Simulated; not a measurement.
# FK, PBE: a self-consistent calculation at fixed positions

Program: an electronic-structure code (development build), plane waves with its own PAW datasets. The system is an isolated atom, molecule or cluster in a periodic box.

## Input

Lengths are in Å, energies in eV and positions fractional. Keys for the starting density, mixing and convergence are left out.

```yaml
crystal:
  lattice:
    - [11.563122, 0.0, 0.0]
    - [0.0, 10.378372, 0.0]
    - [0.0, 0.0, 8.579554]
  atoms:
    - { symbol: F, position: [0.507338, 0.46565, 0.350283] }
    - { symbol: K, position: [0.731061, 0.626984, 0.13836] }
kpoints:
  mp_grid: { grid: [1, 1, 1], shift: [0.0, 0.0, 0.0] }
magnetization:
  spin_polarized: false
scf:
  occupations: { method: fermi_dirac }
  lower_state_search: "off"
hamiltonian:
  pseudopotentials: { kind: paw }
  xc: pbe
basis:
  ecutwfc: 420
```

## Result

- Free energy: -2345.0492 eV per cell, -1172.5246 eV per atom (its zero depends on the PAW datasets)
- Energy extrapolated to zero smearing: -2345.0322 eV per cell
- Valence electrons: 16
- k-points at the start of the run: 1
- Spin: not polarised

Electrons near each atom are the smooth valence density's integral over a sphere (radii in Å: F 0.96, K 1.40). The spheres may overlap, only waves up to 11 Å⁻¹ are summed, and the values aren't ionic charges.

| Atom | Electrons |
|---|---|
| F 1 | 6.57 |
| K 2 | 7.74 |

Long-wave Fourier components of the smooth valence density, as its integral over the cell times exp(-iG·r), in electrons:

| h k l | d, Å | Re | Im |
|---|---|---|---|
| 1 0 0 | 11.563 | -8.57 | 8.19 |
| 0 1 0 | 10.378 | -12.9 | 3.98 |
| 0 0 1 | 8.580 | 0.54 | -11.9 |
| 1 1 0 | 7.724 | 2.56 | -4.66 |
| 1 -1 0 | 7.724 | 13.1 | -6.52 |
| 1 0 1 | 6.890 | 9.61 | 11.1 |
| 1 0 -1 | 6.890 | -2.19 | -2.04 |
| 0 1 1 | 6.613 | 3.62 | 13.9 |
| 0 1 -1 | 6.613 | -1.92 | -5.35 |
| 2 0 0 | 5.782 | 0.11 | -2.37 |
| 1 1 1 | 5.740 | -10.3 | -6.45 |
| 1 1 -1 | 5.740 | -3.68 | -1.99 |
| 1 -1 1 | 5.740 | -5.14 | -11.5 |
| 1 -1 -1 | 5.740 | 4.43 | 8.10 |

This state isn't known to be the ground state.
